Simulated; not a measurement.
# Li4Mn4O8, PBE +U: a self-consistent calculation at fixed positions

Program: an electronic-structure code (development build), plane waves with its own PAW datasets. The cell is a known structure type with other elements put in, at an estimated volume. It was generated, and needn't be a real material.

## Input

Lengths are in Å, energies in eV and positions fractional. Keys for the starting density, mixing and convergence are left out.

```yaml
crystal:
  lattice:
    - [4.52824412, 0.0, 2.77914246]
    - [0.0, 5.69058738, 0.0]
    - [4.52824412, 0.0, -2.77914246]
  atoms:
    - { symbol: Li, position: [0.25, 0.111, 0.0] }
    - { symbol: Li, position: [0.75, 0.111, 0.5] }
    - { symbol: Li, position: [0.25, 0.889, 0.5] }
    - { symbol: Li, position: [0.75, 0.889, 0.0] }
    - { symbol: Mn, position: [0.25, 0.6324, 0.0] }
    - { symbol: Mn, position: [0.75, 0.6324, 0.5] }
    - { symbol: Mn, position: [0.25, 0.3676, 0.5] }
    - { symbol: Mn, position: [0.75, 0.3676, 0.0] }
    - { symbol: O, position: [0.0, 0.1406, 0.75] }
    - { symbol: O, position: [0.5, 0.1406, 0.25] }
    - { symbol: O, position: [0.0, 0.8594, 0.25] }
    - { symbol: O, position: [0.5, 0.8594, 0.75] }
    - { symbol: O, position: [0.0, 0.5993, 0.75] }
    - { symbol: O, position: [0.5, 0.5993, 0.25] }
    - { symbol: O, position: [0.0, 0.4007, 0.25] }
    - { symbol: O, position: [0.5, 0.4007, 0.75] }
kpoints:
  mp_grid: { grid: [4, 3, 4], shift: [0.0, 0.0, 0.0] }
magnetization:
  spin_polarized: true
scf:
  occupations: { method: gaussian, width: 0.1059 }
hamiltonian:
  pseudopotentials: { kind: paw }
  xc: pbe
  hubbard:
    projectors: all-electron-ortho-atomic
    sites: [{ species: Mn, l: d, u_eff: 5.11 }]
basis:
  ecutwfc: 420
```

## Result

- Free energy: -20954.3640 eV per cell, -1309.6478 eV per atom (its zero depends on the PAW datasets)
- Energy extrapolated to zero smearing: -20954.3640 eV per cell
- Valence electrons: 120
- k-points at the start of the run: 26 (the crystal's symmetry wasn't imposed)
- Spin: collinear
- Total spin moment of the cell: about 0.0 μB

Electrons near each atom are the smooth valence density's integral over a sphere (radii in Å: Li 1.40, Mn 1.40, O 0.95). The spheres may overlap, only waves up to 11 Å⁻¹ are summed, and the values aren't ionic charges. The spin moments are the program's own, from other spheres that don't overlap.

| Atom | Electrons | Spin moment, μB |
|---|---|---|
| Li 1 | 3.40 | 0.00 |
| Li 2 | 3.40 | 0.00 |
| Li 3 | 3.40 | 0.00 |
| Li 4 | 3.40 | 0.00 |
| Mn 5 | 15.29 | 3.29 |
| Mn 6 | 15.29 | -3.29 |
| Mn 7 | 15.29 | -3.29 |
| Mn 8 | 15.29 | 3.29 |
| O 9 | 5.77 | 0.00 |
| O 10 | 5.77 | 0.00 |
| O 11 | 5.77 | 0.00 |
| O 12 | 5.77 | 0.00 |
| O 13 | 5.78 | 0.00 |
| O 14 | 5.78 | 0.00 |
| O 15 | 5.78 | 0.00 |
| O 16 | 5.78 | 0.00 |

Long-wave Fourier components of the smooth valence density, as its integral over the cell times exp(-iG·r), in electrons:

| h k l | d, Å | Re | Im |
|---|---|---|---|
| 0 1 0 | 5.691 | -31.6 | 0.00 |
| 1 1 1 | 3.543 | 31.5 | 0.00 |
| 1 -1 1 | 3.543 | -31.5 | 0.00 |
| 0 2 0 | 2.845 | -0.21 | 0.00 |
| 1 1 -1 | 2.497 | 19.5 | 0.00 |
| 1 -1 -1 | 2.497 | -19.5 | 0.00 |
| 1 2 1 | 2.409 | -12.5 | 0.00 |
| 1 -2 1 | 2.409 | 12.5 | 0.00 |
| 0 0 2 | 2.369 | 11.6 | 0.00 |
| 2 0 0 | 2.369 | -11.6 | 0.00 |
| 2 0 2 | 2.264 | -68.3 | 0.00 |
| 0 1 2 | 2.187 | -14.7 | 0.00 |
| 0 1 -2 | 2.187 | -14.7 | 0.00 |
| 2 1 0 | 2.187 | 14.7 | 0.00 |

This state isn't known to be the ground state.
